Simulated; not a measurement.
# Sn2As2Na2, r2SCAN: a self-consistent calculation at fixed positions

Program: an electronic-structure code (development build), plane waves with its own PAW datasets. The cell is strained, with displaced atoms. It was generated, and needn't be a real material.

## Input

Lengths are in Å, energies in eV and positions fractional. Keys for the starting density, mixing and convergence are left out.

```yaml
crystal:
  lattice:
    - [2.021707, 3.46115, 0.028563]
    - [-2.016281, 3.458017, -0.004026]
    - [0.095503, 0.041516, 11.877633]
  atoms:
    - { symbol: Sn, position: [0.008274, 0.007724, 0.369283] }
    - { symbol: Sn, position: [0.993313, 0.978217, 0.86444] }
    - { symbol: As, position: [0.343158, 0.330895, 0.477537] }
    - { symbol: As, position: [0.642712, 0.676221, 0.967807] }
    - { symbol: Na, position: [0.695153, 0.64483, 0.645052] }
    - { symbol: Na, position: [0.313389, 0.331818, 0.148846] }
kpoints:
  mp_grid: { grid: [5, 5, 2], shift: [0.5, 0.5, 0.5] }
magnetization:
  spin_polarized: false
scf:
  occupations: { method: fermi_dirac }
  lower_state_search: "off"
hamiltonian:
  pseudopotentials: { kind: paw }
  xc: r2scan
basis:
  ecutwfc: 500
```

## Result

- Free energy: -24786.0034 eV per cell, -4131.0006 eV per atom (its zero depends on the PAW datasets)
- Energy extrapolated to zero smearing: -24786.0028 eV per cell
- Valence electrons: 76
- k-points at the start of the run: 25
- Spin: not polarised

Electrons near each atom are the smooth valence density's integral over a sphere (radii in Å: Sn 1.40, As 1.40, Na 1.40). The spheres may overlap, only waves up to 11 Å⁻¹ are summed, and the values aren't ionic charges.

| Atom | Electrons |
|---|---|
| Sn 1 | 12.28 |
| Sn 2 | 12.31 |
| As 3 | 14.16 |
| As 4 | 14.18 |
| Na 5 | 8.20 |
| Na 6 | 8.18 |

Long-wave Fourier components of the smooth valence density, as the integral over the cell of the density times exp(-iG·r), in electrons:

| h k l | d, Å | Re | Im |
|---|---|---|---|
| 0 0 1 | 11.876 | -0.62 | 1.03 |
| 0 0 2 | 5.938 | 18.3 | 17.1 |
| 0 0 3 | 3.959 | -1.76 | 1.61 |
| 1 0 0 | 3.490 | 0.29 | -0.54 |
| 0 1 0 | 3.485 | 0.25 | 0.48 |
| 1 1 0 | 3.459 | 0.43 | 0.10 |
| 1 0 1 | 3.364 | -15.0 | 10.1 |
| 0 1 -1 | 3.353 | 14.5 | 13.8 |
| 0 1 1 | 3.335 | -12.8 | 12.3 |
| 1 0 -1 | 3.332 | 12.8 | 10.1 |
| 1 1 1 | 3.328 | 10.4 | -10.3 |
| 1 1 -1 | 3.315 | -10.5 | -11.1 |
| 1 0 2 | 3.032 | -12.3 | 16.3 |
| 0 1 -2 | 3.019 | -6.52 | -20.0 |

This state isn't known to be the ground state.
